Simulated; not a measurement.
# PdPtF6, PBE: a self-consistent calculation at fixed positions

Program: an electronic-structure code (development build), plane waves with its own PAW datasets. The cell is strained, with displaced atoms. It was generated, and needn't be a real material.

## Input

Lengths are in Å, energies in eV and positions fractional. Keys for the starting density, mixing and convergence are left out.

```yaml
crystal:
  lattice:
    - [5.114844, 0.002577, 0.014958]
    - [-2.55519, 4.42731, 0.007101]
    - [0.01268, -2.936449, 4.852819]
  atoms:
    - { symbol: Pd, position: [0.993913, 0.973134, 0.998284] }
    - { symbol: Pt, position: [0.505774, 0.027801, 0.501448] }
    - { symbol: F, position: [0.298135, 0.148473, 0.734014] }
    - { symbol: F, position: [0.563094, 0.817646, 0.719881] }
    - { symbol: F, position: [0.887824, 0.443975, 0.725009] }
    - { symbol: F, position: [0.740342, 0.877969, 0.264542] }
    - { symbol: F, position: [0.405383, 0.131752, 0.251512] }
    - { symbol: F, position: [0.148901, 0.554336, 0.285997] }
kpoints:
  mp_grid: { grid: [4, 5, 4], shift: [0.5, 0.0, 0.5] }
magnetization:
  spin_polarized: false
scf:
  occupations: { method: fermi_dirac }
  lower_state_search: "off"
hamiltonian:
  pseudopotentials: { kind: paw }
  xc: pbe
basis:
  ecutwfc: 420
```

## Result

- Free energy: -24338.0983 eV per cell, -3042.2623 eV per atom (its zero depends on the PAW datasets)
- Energy extrapolated to zero smearing: -24337.9703 eV per cell
- Valence electrons: 78
- k-points at the start of the run: 40
- Spin: not polarised

Electrons near each atom are the smooth valence density's integral over a sphere (radii in Å: Pd 1.40, Pt 1.40, F 0.96). The spheres may overlap, only waves up to 11 Å⁻¹ are summed, and the values aren't ionic charges.

| Atom | Electrons |
|---|---|
| Pd 1 | 16.92 |
| Pt 2 | 18.07 |
| F 3 | 6.81 |
| F 4 | 6.63 |
| F 5 | 6.75 |
| F 6 | 6.73 |
| F 7 | 6.74 |
| F 8 | 6.71 |

Long-wave Fourier components of the smooth valence density, as the integral over the cell of the density times exp(-iG·r), in electrons:

| h k l | d, Å | Re | Im |
|---|---|---|---|
| 0 0 1 | 4.862 | -4.34 | 0.24 |
| 1 0 0 | 4.250 | -3.97 | -0.75 |
| 1 -1 0 | 4.234 | -3.66 | -2.48 |
| 0 1 -1 | 4.230 | -1.62 | 5.82 |
| 0 1 0 | 3.796 | 28.5 | 0.44 |
| 1 -1 1 | 3.788 | 29.8 | -1.76 |
| 1 0 -1 | 3.773 | 28.0 | 1.00 |
| 1 0 1 | 2.827 | 18.6 | -0.56 |
| 1 -1 -1 | 2.812 | 19.3 | -1.03 |
| 0 1 -2 | 2.806 | 18.4 | 1.45 |
| 1 1 -1 | 2.558 | 2.79 | 1.01 |
| 2 -1 0 | 2.557 | 3.96 | 1.85 |
| 1 -2 1 | 2.556 | 7.97 | 1.20 |
| 0 1 1 | 2.444 | 4.31 | 0.61 |

This state isn't known to be the ground state.
